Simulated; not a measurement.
# BRh3Ho, a composed functional: a self-consistent calculation at fixed positions

Program: an electronic-structure code (development build), plane waves with its own PAW datasets. The cell is a known structure type with other elements put in, at an estimated volume. It was generated, and needn't be a real material.

## Input

Lengths are in Å, energies in eV and positions fractional. Keys for the starting density, mixing and convergence are left out.

```yaml
crystal:
  lattice:
    - [4.117256, 0.0, 0.0]
    - [0.0, 4.117256, 0.0]
    - [0.0, 0.0, 4.117256]
  atoms:
    - { symbol: B, position: [0.5, 0.5, 0.5] }
    - { symbol: Rh, position: [0.0, 0.5, 0.5] }
    - { symbol: Rh, position: [0.5, 0.0, 0.5] }
    - { symbol: Rh, position: [0.5, 0.5, 0.0] }
    - { symbol: Ho, position: [0.0, 0.0, 0.0] }
kpoints:
  mp_grid: { grid: [3, 3, 3], shift: [0, 0, 0] }
magnetization:
  spin_polarized: false
scf:
  occupations: { method: cold, width: 0.0689 }
hamiltonian:
  pseudopotentials: { kind: paw }
  xc:
    exchange: pbe
    correlation: pbe
    exx: { coeff: 0.391, omega: 0.26 }
basis:
  ecutwfc: 420
```

## Result

The hybrid ran on the mesh above. Its free energy and density were then corrected to a 5×5×5 mesh, by adding the change that a PBE run showed between the two meshes.

- Free energy: -30693.7593 eV per cell, -6138.7519 eV per atom (its zero depends on the PAW datasets)
- Valence electrons: 75
- Spin: not polarised

Electrons near each atom are the smooth valence density's integral over a sphere (radii in Å: B 1.15, Rh 1.40, Ho 1.40). The spheres may overlap, only waves up to 11 Å⁻¹ are summed, and the values aren't ionic charges.

| Atom | Electrons |
|---|---|
| B 1 | 3.56 |
| Rh 2 | 16.64 |
| Rh 3 | 16.65 |
| Rh 4 | 16.64 |
| Ho 5 | 18.86 |

Long-wave Fourier components of the smooth valence density, as its integral over the cell times exp(-iG·r), in electrons:

| h k l | d, Å | Re | Im |
|---|---|---|---|
| 0 0 1 | 4.117 | 0.93 | 0.00 |
| 0 1 0 | 4.117 | 0.93 | 0.00 |
| 1 0 0 | 4.117 | 0.93 | 0.00 |
| 0 1 1 | 2.911 | 3.87 | 0.00 |
| 0 1 -1 | 2.911 | 3.87 | 0.00 |
| 1 0 1 | 2.911 | 3.87 | 0.00 |
| 1 0 -1 | 2.911 | 3.84 | 0.00 |
| 1 1 0 | 2.911 | 3.87 | 0.00 |
| 1 -1 0 | 2.911 | 3.87 | 0.00 |
| 1 1 1 | 2.377 | 35.6 | 0.00 |
| 1 1 -1 | 2.377 | 35.5 | 0.00 |
| 1 -1 1 | 2.377 | 35.6 | 0.00 |
| 1 -1 -1 | 2.377 | 35.6 | 0.00 |
| 0 0 2 | 2.059 | 30.9 | 0.00 |

This state isn't known to be the ground state.
